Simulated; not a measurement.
# Zn7F16, PBE: a self-consistent calculation at fixed positions

Program: an electronic-structure code (development build), plane waves with its own PAW datasets. The cell is a crystal's, with a point defect. It was generated, and needn't be a real material.

## Input

Lengths are in Å, energies in eV and positions fractional. Keys for the starting density, mixing and convergence are left out.

```yaml
crystal:
  lattice:
    - [4.70679313, 4.70679313, 0.0]
    - [-4.70679313, 4.70679313, 0.0]
    - [0.0, 0.0, 6.21296693]
  atoms:
    - { symbol: Zn, position: [0.0, 0.0, 0.5] }
    - { symbol: Zn, position: [0.5, 0.5, 0.0] }
    - { symbol: Zn, position: [0.5, 0.5, 0.5] }
    - { symbol: Zn, position: [0.5, 0.0, 0.25] }
    - { symbol: Zn, position: [0.5, 0.0, 0.75] }
    - { symbol: Zn, position: [0.0, 0.5, 0.25] }
    - { symbol: Zn, position: [0.0, 0.5, 0.75] }
    - { symbol: F, position: [0.324786376, 0.0, 0.0], spin: 0.1667 }
    - { symbol: F, position: [0.304, 0.0, 0.5] }
    - { symbol: F, position: [0.804, 0.5, 0.0] }
    - { symbol: F, position: [0.804, 0.5, 0.5] }
    - { symbol: F, position: [0.675213624, 0.0, 0.0], spin: 0.1667 }
    - { symbol: F, position: [0.696, 0.0, 0.5] }
    - { symbol: F, position: [0.196, 0.5, 0.0] }
    - { symbol: F, position: [0.196, 0.5, 0.5] }
    - { symbol: F, position: [0.5, 0.696, 0.25] }
    - { symbol: F, position: [0.5, 0.696, 0.75] }
    - { symbol: F, position: [0.0, 0.209369233, 0.267052593], spin: 0.1667 }
    - { symbol: F, position: [0.0, 0.209369233, 0.732947407], spin: 0.1667 }
    - { symbol: F, position: [0.5, 0.304, 0.25] }
    - { symbol: F, position: [0.5, 0.304, 0.75] }
    - { symbol: F, position: [0.0, 0.790630767, 0.267052593], spin: 0.1667 }
    - { symbol: F, position: [0.0, 0.790630767, 0.732947407], spin: 0.1667 }
kpoints:
  mp_grid: { grid: [3, 3, 3], shift: [0.5, 0.5, 0.0] }
magnetization:
  spin_polarized: true
scf:
  occupations: { method: fermi_dirac, width: 0.0523 }
hamiltonian:
  pseudopotentials: { kind: paw }
  xc: pbe
basis:
  ecutwfc: 420
total_charge: -1
```

## Result

- Free energy: -36167.0265 eV per cell, -1572.4794 eV per atom (its zero depends on the PAW datasets)
- Energy extrapolated to zero smearing: -36166.9908 eV per cell
- Valence electrons: 197
- k-points at the start of the run: 8
- Spin: collinear
- Total spin moment of the cell: about 0.3 μB

Electrons near each atom are the smooth valence density's integral over a sphere (radii in Å: Zn 1.40, F 0.96). The spheres may overlap, only waves up to 11 Å⁻¹ are summed, and the values aren't ionic charges. The spin moments are the program's own, from other spheres that don't overlap.

| Atom | Electrons | Spin moment, μB |
|---|---|---|
| Zn 1 | 11.66 | 0.01 |
| Zn 2 | 11.65 | 0.00 |
| Zn 3 | 11.68 | 0.00 |
| Zn 4 | 11.86 | 0.03 |
| Zn 5 | 11.86 | 0.03 |
| Zn 6 | 11.84 | 0.00 |
| Zn 7 | 11.84 | 0.00 |
| F 8 | 6.70 | 0.10 |
| F 9 | 6.75 | 0.02 |
| F 10 | 6.75 | 0.00 |
| F 11 | 6.76 | 0.00 |
| F 12 | 6.70 | 0.10 |
| F 13 | 6.75 | 0.02 |
| F 14 | 6.75 | 0.00 |
| F 15 | 6.76 | 0.00 |
| F 16 | 6.75 | 0.00 |
| F 17 | 6.75 | 0.00 |
| F 18 | 6.70 | 0.01 |
| F 19 | 6.70 | 0.01 |
| F 20 | 6.75 | 0.00 |
| F 21 | 6.75 | 0.00 |
| F 22 | 6.70 | 0.01 |
| F 23 | 6.70 | 0.01 |

Long-wave Fourier components of the smooth valence density, as its integral over the cell times exp(-iG·r), in electrons:

| h k l | d, Å | Re | Im |
|---|---|---|---|
| 0 1 0 | 6.656 | -12.8 | 0.00 |
| 1 0 0 | 6.656 | -12.2 | 0.00 |
| 0 0 1 | 6.213 | -13.4 | 0.00 |
| 1 1 0 | 4.707 | -13.5 | 0.00 |
| 1 -1 0 | 4.707 | -13.5 | 0.00 |
| 0 1 1 | 4.542 | -10.3 | 0.00 |
| 0 1 -1 | 4.542 | -10.3 | 0.00 |
| 1 0 1 | 4.542 | -14.0 | 0.00 |
| 1 0 -1 | 4.542 | -14.0 | 0.00 |
| 1 1 1 | 3.752 | -11.2 | 0.00 |
| 1 1 -1 | 3.752 | -11.2 | 0.00 |
| 1 -1 1 | 3.752 | -11.2 | 0.00 |
| 1 -1 -1 | 3.752 | -11.2 | 0.00 |
| 0 2 0 | 3.328 | 69.1 | 0.00 |

This state isn't known to be the ground state.
